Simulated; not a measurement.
# O8Ag2I2, PBE: a self-consistent calculation at fixed positions

Program: an electronic-structure code (development build), plane waves with its own PAW datasets. The cell matches entry 1509390 of the Crystallography Open Database, at 1.048 times its volume per atom.

## Input

Lengths are in Å, energies in eV and positions fractional. Keys for the starting density, mixing and convergence are left out.

```yaml
crystal:
  lattice:
    - [0.0, 5.464224, 0.0]
    - [5.464224, 0.0, 0.0]
    - [2.732112, 2.732112, -6.113856]
  atoms:
    - { symbol: O, position: [0.18, 0.25, 0.9] }
    - { symbol: O, position: [0.75, 0.92, 0.4] }
    - { symbol: O, position: [0.42, 0.85, 0.9] }
    - { symbol: O, position: [0.35, 0.68, 0.4] }
    - { symbol: O, position: [0.82, 0.75, 0.1] }
    - { symbol: O, position: [0.25, 0.08, 0.6] }
    - { symbol: O, position: [0.58, 0.15, 0.1] }
    - { symbol: O, position: [0.65, 0.32, 0.6] }
    - { symbol: Ag, position: [0.125, 0.375, 0.25] }
    - { symbol: Ag, position: [0.875, 0.625, 0.75] }
    - { symbol: I, position: [0.375, 0.125, 0.75] }
    - { symbol: I, position: [0.625, 0.875, 0.25] }
kpoints:
  mp_grid: { grid: [4, 4, 3], shift: [0.5, 0.5, 0.5] }
magnetization:
  spin_polarized: false
scf:
  occupations: { method: fermi_dirac }
  lower_state_search: "off"
hamiltonian:
  pseudopotentials: { kind: paw }
  xc: pbe
basis:
  ecutwfc: 420
```

## Result

- Free energy: -34715.0060 eV per cell, -2892.9172 eV per atom (its zero depends on the PAW datasets)
- Energy extrapolated to zero smearing: -34715.0060 eV per cell
- Valence electrons: 120
- k-points at the start of the run: 24
- Spin: not polarised

Electrons near each atom are the smooth valence density's integral over a sphere (radii in Å: O 0.95, Ag 1.40, I 1.40). The spheres may overlap, only waves up to 11 Å⁻¹ are summed, and the values aren't ionic charges.

| Atom | Electrons |
|---|---|
| O 1 | 6.07 |
| O 2 | 6.07 |
| O 3 | 6.07 |
| O 4 | 6.07 |
| O 5 | 6.07 |
| O 6 | 6.07 |
| O 7 | 6.07 |
| O 8 | 6.07 |
| Ag 9 | 17.66 |
| Ag 10 | 17.66 |
| I 11 | 19.99 |
| I 12 | 19.99 |

Long-wave Fourier components of the smooth valence density, as its integral over the cell times exp(-iG·r), in electrons:

| h k l | d, Å | Re | Im |
|---|---|---|---|
| 0 1 0 | 4.989 | 7.37 | 0.00 |
| 0 1 1 | 4.989 | 7.37 | 0.00 |
| 1 0 0 | 4.989 | -7.37 | 0.00 |
| 1 0 1 | 4.989 | 7.37 | 0.00 |
| 0 1 2 | 3.267 | -3.58 | 0.00 |
| 0 1 -1 | 3.267 | -3.58 | 0.00 |
| 1 0 2 | 3.267 | 3.58 | 0.00 |
| 1 0 -1 | 3.267 | -3.58 | 0.00 |
| 1 1 0 | 3.266 | -52.6 | 0.00 |
| 1 1 2 | 3.266 | 52.6 | 0.00 |
| 1 -1 1 | 3.266 | 52.6 | 0.00 |
| 1 -1 -1 | 3.266 | -52.6 | 0.00 |
| 0 0 2 | 3.057 | -34.3 | 0.00 |
| 0 2 1 | 2.732 | 29.2 | 0.00 |

This state isn't known to be the ground state.
